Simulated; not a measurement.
# Y2Pt4, a composed functional: a self-consistent calculation at fixed positions

Program: an electronic-structure code (development build), plane waves with its own PAW datasets. The cell is disordered. It was generated, and needn't be a real material.

## Input

Lengths are in Å, energies in eV and positions fractional. Keys for the starting density, mixing and convergence are left out.

```yaml
crystal:
  lattice:
    - [4.040246, 0.446451, 0.04653]
    - [0.413641, 5.096624, 0.099332]
    - [0.446149, -0.164262, 5.634032]
  atoms:
    - { symbol: "Y", position: [0.815839, 0.85582, 0.580936] }
    - { symbol: "Y", position: [0.685423, 0.086083, 0.092305] }
    - { symbol: Pt, position: [0.176993, 0.243914, 0.445302] }
    - { symbol: Pt, position: [0.644277, 0.385877, 0.695191] }
    - { symbol: Pt, position: [0.892232, 0.554663, 0.164205] }
    - { symbol: Pt, position: [0.286765, 0.766266, 0.912195] }
kpoints:
  mp_grid: { grid: [5, 4, 3], shift: [0.0, 0.5, 0.0] }
magnetization:
  spin_polarized: false
scf:
  occupations: { method: cold, width: 0.022 }
  lower_state_search: "off"
hamiltonian:
  pseudopotentials: { kind: paw }
  xc:
    exchange: { pbe: { weight: 1.0, kappa: 1.052, mu: 0.1439 } }
    correlation: pbe
basis:
  ecutwfc: 420
```

## Result

- Free energy: -57226.7308 eV per cell, -9537.7885 eV per atom (its zero depends on the PAW datasets)
- Energy extrapolated to zero smearing: -57226.7306 eV per cell
- Valence electrons: 94
- k-points at the start of the run: 30
- Spin: not polarised

Electrons near each atom are the smooth valence density's integral over a sphere (radii in Å: Y 1.40, Pt 1.40). The spheres may overlap, only waves up to 11 Å⁻¹ are summed, and the values aren't ionic charges.

| Atom | Electrons |
|---|---|
| Y 1 | 9.23 |
| Y 2 | 9.24 |
| Pt 3 | 17.24 |
| Pt 4 | 17.30 |
| Pt 5 | 17.23 |
| Pt 6 | 17.28 |

Long-wave Fourier components of the smooth valence density, as its integral over the cell times exp(-iG·r), in electrons:

| h k l | d, Å | Re | Im |
|---|---|---|---|
| 0 0 1 | 5.632 | 1.03 | 3.67 |
| 0 1 0 | 5.020 | -11.1 | -2.63 |
| 1 0 0 | 3.975 | 5.08 | 6.59 |
| 0 1 -1 | 3.785 | 2.64 | 20.2 |
| 0 1 1 | 3.711 | -4.78 | 21.4 |
| 1 1 0 | 3.454 | -0.78 | -4.73 |
| 1 0 1 | 3.393 | -3.75 | -15.1 |
| 1 0 -1 | 3.120 | -4.15 | 15.4 |
| 1 1 1 | 3.031 | 11.3 | 27.1 |
| 1 1 -1 | 2.865 | 11.4 | -23.7 |
| 1 -1 0 | 2.862 | -5.99 | -9.57 |
| 0 0 2 | 2.816 | 4.10 | -8.41 |
| 1 -1 1 | 2.633 | -21.8 | -2.36 |
| 0 2 0 | 2.510 | -8.61 | 4.66 |

This state isn't known to be the ground state.
